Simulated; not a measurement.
# SrNiF6Tb2B2Pd6, PBE: a self-consistent calculation at fixed positions

Program: an electronic-structure code (development build), plane waves with its own PAW datasets. The cell is a stack of two films. It was generated, and needn't be a real material.

## Input

Lengths are in Å, energies in eV and positions fractional. Keys for the starting density, mixing and convergence are left out.

```yaml
crystal:
  lattice:
    - [4.33558, 0.112798, 0.055341]
    - [-0.250817, 4.430345, -0.073422]
    - [0.161392, -0.20196, 12.953012]
  atoms:
    - { symbol: Sr, position: [0.62571, 0.462266, 0.126387] }
    - { symbol: Ni, position: [0.033656, 0.861197, 0.321732] }
    - { symbol: F, position: [0.425242, 0.921453, 0.034436] }
    - { symbol: F, position: [0.311088, 0.154304, 0.287532] }
    - { symbol: F, position: [0.072064, 0.271848, 0.036341] }
    - { symbol: F, position: [0.792361, 0.010928, 0.218478] }
    - { symbol: F, position: [0.15423, 0.64393, 0.215566] }
    - { symbol: F, position: [0.735061, 0.57358, 0.35248] }
    - { symbol: Tb, position: [0.306266, 0.498305, 0.493898] }
    - { symbol: Tb, position: [0.298737, 0.502942, 0.785745] }
    - { symbol: B, position: [0.811591, 0.002461, 0.638477] }
    - { symbol: B, position: [0.800787, 0.995701, 0.926553] }
    - { symbol: Pd, position: [0.814074, 0.492666, 0.642905] }
    - { symbol: Pd, position: [0.794811, 0.506531, 0.9241] }
    - { symbol: Pd, position: [0.788034, 0.001476, 0.491882] }
    - { symbol: Pd, position: [0.817343, 0.99173, 0.776513] }
    - { symbol: Pd, position: [0.299658, 0.005129, 0.641144] }
    - { symbol: Pd, position: [0.306377, 0.992702, 0.924627] }
kpoints:
  mp_grid: { grid: [4, 4, 2], shift: [0.0, 0.0, 0.5] }
magnetization:
  spin_polarized: false
scf:
  occupations: { method: fermi_dirac }
  lower_state_search: "off"
hamiltonian:
  pseudopotentials: { kind: paw }
  xc: pbe
basis:
  ecutwfc: 420
```

## Result

- Free energy: -76259.2139 eV per cell, -4236.6230 eV per atom (its zero depends on the PAW datasets)
- Energy extrapolated to zero smearing: -76258.2613 eV per cell
- Valence electrons: 222
- k-points at the start of the run: 16
- Spin: not polarised

Electrons near each atom are the smooth valence density's integral over a sphere (radii in Å: Sr 1.40, Ni 1.38, F 0.96, Tb 1.40, B 1.15, Pd 1.40). The spheres may overlap, only waves up to 11 Å⁻¹ are summed, and the values aren't ionic charges.

| Atom | Electrons |
|---|---|
| Sr 1 | 8.05 |
| Ni 2 | 18.86 |
| F 3 | 7.12 |
| F 4 | 6.68 |
| F 5 | 6.73 |
| F 6 | 6.72 |
| F 7 | 6.78 |
| F 8 | 6.69 |
| Tb 9 | 16.85 |
| Tb 10 | 17.08 |
| B 11 | 3.77 |
| B 12 | 3.02 |
| Pd 13 | 17.54 |
| Pd 14 | 17.53 |
| Pd 15 | 17.52 |
| Pd 16 | 18.00 |
| Pd 17 | 17.57 |
| Pd 18 | 18.91 |

Long-wave Fourier components of the smooth valence density, as its integral over the cell times exp(-iG·r), in electrons:

| h k l | d, Å | Re | Im |
|---|---|---|---|
| 0 0 1 | 12.945 | -9.48 | 28.8 |
| 0 0 2 | 6.473 | -3.39 | 12.9 |
| 0 1 0 | 4.434 | 12.4 | 10.0 |
| 1 0 0 | 4.334 | 14.5 | 0.55 |
| 0 0 3 | 4.315 | 9.83 | 20.7 |
| 0 1 -1 | 4.236 | -11.4 | -1.70 |
| 0 1 1 | 4.154 | 7.63 | -11.0 |
| 1 0 1 | 4.140 | -9.65 | -12.9 |
| 1 0 -1 | 4.081 | -5.30 | 6.46 |
| 0 1 -2 | 3.714 | 7.44 | -15.2 |
| 1 0 2 | 3.642 | -12.9 | 9.99 |
| 0 1 2 | 3.604 | -17.3 | -4.90 |
| 1 0 -2 | 3.562 | -16.3 | -8.69 |
| 0 0 4 | 3.236 | 14.2 | 0.96 |

This state isn't known to be the ground state.
